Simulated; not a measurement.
# Ga3Ni5, PBE with spin-orbit coupling: a self-consistent calculation at fixed positions

Program: an electronic-structure code (development build), plane waves with its own PAW datasets. The cell is strained, with displaced atoms. It was generated, and needn't be a real material.

## Input

Lengths are in Å, energies in eV and positions fractional. Keys for the starting density, mixing and convergence are left out.

```yaml
crystal:
  lattice:
    - [3.740644, 3.309973, -0.019999]
    - [3.766014, -3.3384, -0.00833]
    - [0.014183, 0.006546, -3.721053]
  atoms:
    - { symbol: Ga, position: [0.209654, 0.280368, 0.616357] }
    - { symbol: Ga, position: [0.684302, 0.759992, 0.475769] }
    - { symbol: Ga, position: [0.972237, 0.974786, 0.976366] }
    - { symbol: Ni, position: [0.264671, 0.758532, 0.446175], spin: 2, spin_axis: [0.00381, 0.00176, -0.99999] }
    - { symbol: Ni, position: [0.776565, 0.180524, 0.45556], spin: 2, spin_axis: [0.00381, 0.00176, -0.99999] }
    - { symbol: Ni, position: [0.502764, 0.457439, 0.072685], spin: 2, spin_axis: [0.00381, 0.00176, -0.99999] }
    - { symbol: Ni, position: [0.5144, 0.99501, 0.995989], spin: 2, spin_axis: [0.00381, 0.00176, -0.99999] }
    - { symbol: Ni, position: [0.949667, 0.504635, 0.949587], spin: 2, spin_axis: [0.00381, 0.00176, -0.99999] }
kpoints:
  mp_grid: { grid: [4, 4, 5], shift: [0.5, 0.5, 0.0] }
magnetization:
  noncollinear: true
  spin_orbit: true
scf:
  occupations: { method: fermi_dirac }
hamiltonian:
  pseudopotentials: { kind: paw_fr }
  xc: pbe
basis:
  ecutwfc: 420
```

## Result

- Free energy: -40549.1249 eV per cell, -5068.6406 eV per atom (its zero depends on the PAW datasets)
- Energy extrapolated to zero smearing: -40549.0598 eV per cell
- Valence electrons: 129
- k-points at the start of the run: 80
- Spin: spinor wavefunctions, with every site's spin moment under 0.01 μB

Electrons near each atom are the smooth valence density's integral over a sphere (radii in Å: Ga 1.40, Ni 1.38). The spheres may overlap, only waves up to 11 Å⁻¹ are summed, and the values aren't ionic charges.

| Atom | Electrons |
|---|---|
| Ga 1 | 12.73 |
| Ga 2 | 12.91 |
| Ga 3 | 12.76 |
| Ni 4 | 18.04 |
| Ni 5 | 18.20 |
| Ni 6 | 17.96 |
| Ni 7 | 18.18 |
| Ni 8 | 18.14 |

Long-wave Fourier components of the smooth valence density, as its integral over the cell times exp(-iG·r), in electrons:

| h k l | d, Å | Re | Im |
|---|---|---|---|
| 0 1 0 | 4.996 | 1.73 | 0.15 |
| 1 0 0 | 4.958 | -6.37 | 7.95 |
| 1 1 0 | 3.753 | 4.39 | 1.36 |
| 0 0 1 | 3.721 | 6.56 | -3.90 |
| 1 -1 0 | 3.324 | -13.2 | 10.3 |
| 0 1 1 | 2.988 | -1.26 | -4.20 |
| 1 0 1 | 2.987 | 1.14 | 18.1 |
| 0 1 -1 | 2.981 | -14.3 | -4.41 |
| 1 0 -1 | 2.965 | -8.53 | -7.68 |
| 1 1 1 | 2.652 | -12.7 | -15.8 |
| 1 1 -1 | 2.632 | -17.3 | 25.1 |
| 0 2 0 | 2.498 | 7.19 | 4.80 |
| 1 -1 1 | 2.483 | 4.16 | -16.1 |
| 2 0 0 | 2.479 | 5.65 | 3.77 |

This state isn't known to be the ground state.
